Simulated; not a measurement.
# Mg4Br8, r2SCAN: a self-consistent calculation at fixed positions

Program: an electronic-structure code (development build), plane waves with its own PAW datasets. The cell is a slab in vacuum. It was generated, and needn't be a real material.

## Input

Lengths are in Å, energies in eV and positions fractional. Keys for the starting density, mixing and convergence are left out.

```yaml
crystal:
  lattice:
    - [7.152583, 0.0, 0.0]
    - [-0.943351, 3.605335, 0.0]
    - [0.0, 0.0, 27.07349242]
  atoms:
    - { symbol: Mg, position: [0.167628, 0.674193, 0.37770176] }
    - { symbol: Mg, position: [0.350171, 0.346364, 0.46603039] }
    - { symbol: Mg, position: [0.595183, 0.952557, 0.57332546] }
    - { symbol: Mg, position: [0.848744, 0.497207, 0.68603977] }
    - { symbol: Br, position: [0.842287, 0.499686, 0.33128841] }
    - { symbol: Br, position: [0.055671, 0.063978, 0.43370947] }
    - { symbol: Br, position: [0.255244, 0.640556, 0.53772887] }
    - { symbol: Br, position: [0.509731, 0.299021, 0.63741079] }
    - { symbol: Br, position: [0.278721, 0.198247, 0.31396023] }
    - { symbol: Br, position: [0.465777, 0.871595, 0.41159411] }
    - { symbol: Br, position: [0.704239, 0.483865, 0.52733752] }
    - { symbol: Br, position: [0.966661, 0.109397, 0.64022025] }
kpoints:
  mp_grid: { grid: [3, 5, 1], shift: [0.0, 0.5, 0.0] }
magnetization:
  spin_polarized: false
scf:
  occupations: { method: fermi_dirac }
  lower_state_search: "off"
hamiltonian:
  pseudopotentials: { kind: paw }
  xc: r2scan
efield:
  axis: 3
  dipole_correction: true
basis:
  ecutwfc: 500
```

## Result

- Free energy: -30061.6243 eV per cell, -2505.1354 eV per atom (its zero depends on the PAW datasets)
- Energy extrapolated to zero smearing: -30061.5471 eV per cell
- Valence electrons: 96
- k-points at the start of the run: 8
- Spin: not polarised

Electrons near each atom are the smooth valence density's integral over a sphere (radii in Å: Mg 1.40, Br 1.40). The spheres may overlap, only waves up to 11 Å⁻¹ are summed, and the values aren't ionic charges.

| Atom | Electrons |
|---|---|
| Mg 1 | 9.37 |
| Mg 2 | 9.33 |
| Mg 3 | 9.33 |
| Mg 4 | 9.04 |
| Br 5 | 5.96 |
| Br 6 | 6.33 |
| Br 7 | 6.22 |
| Br 8 | 6.23 |
| Br 9 | 6.08 |
| Br 10 | 6.30 |
| Br 11 | 6.27 |
| Br 12 | 6.24 |

Long-wave Fourier components of the smooth valence density, as its integral over the cell times exp(-iG·r), in electrons:

| h k l | d, Å | Re | Im |
|---|---|---|---|
| 0 0 1 | 27.073 | -70.3 | -1.01 |
| 0 0 2 | 13.537 | 17.5 | 2.04 |
| 0 0 3 | 9.024 | 17.3 | -2.77 |
| 1 0 0 | 6.920 | -3.09 | -5.62 |
| 0 0 4 | 6.768 | -16.0 | 2.43 |
| 1 0 1 | 6.704 | -12.0 | 5.34 |
| 1 0 -1 | 6.704 | 26.4 | 9.30 |
| 1 0 2 | 6.161 | 8.80 | -3.33 |
| 1 0 -2 | 6.161 | -37.1 | -15.6 |
| 1 0 3 | 5.491 | 1.43 | -2.81 |
| 1 0 -3 | 5.491 | 27.2 | 17.0 |
| 0 0 5 | 5.415 | -1.57 | -0.08 |
| 1 0 4 | 4.839 | -2.13 | 8.50 |
| 1 0 -4 | 4.839 | -8.50 | -8.75 |

This state isn't known to be the ground state.
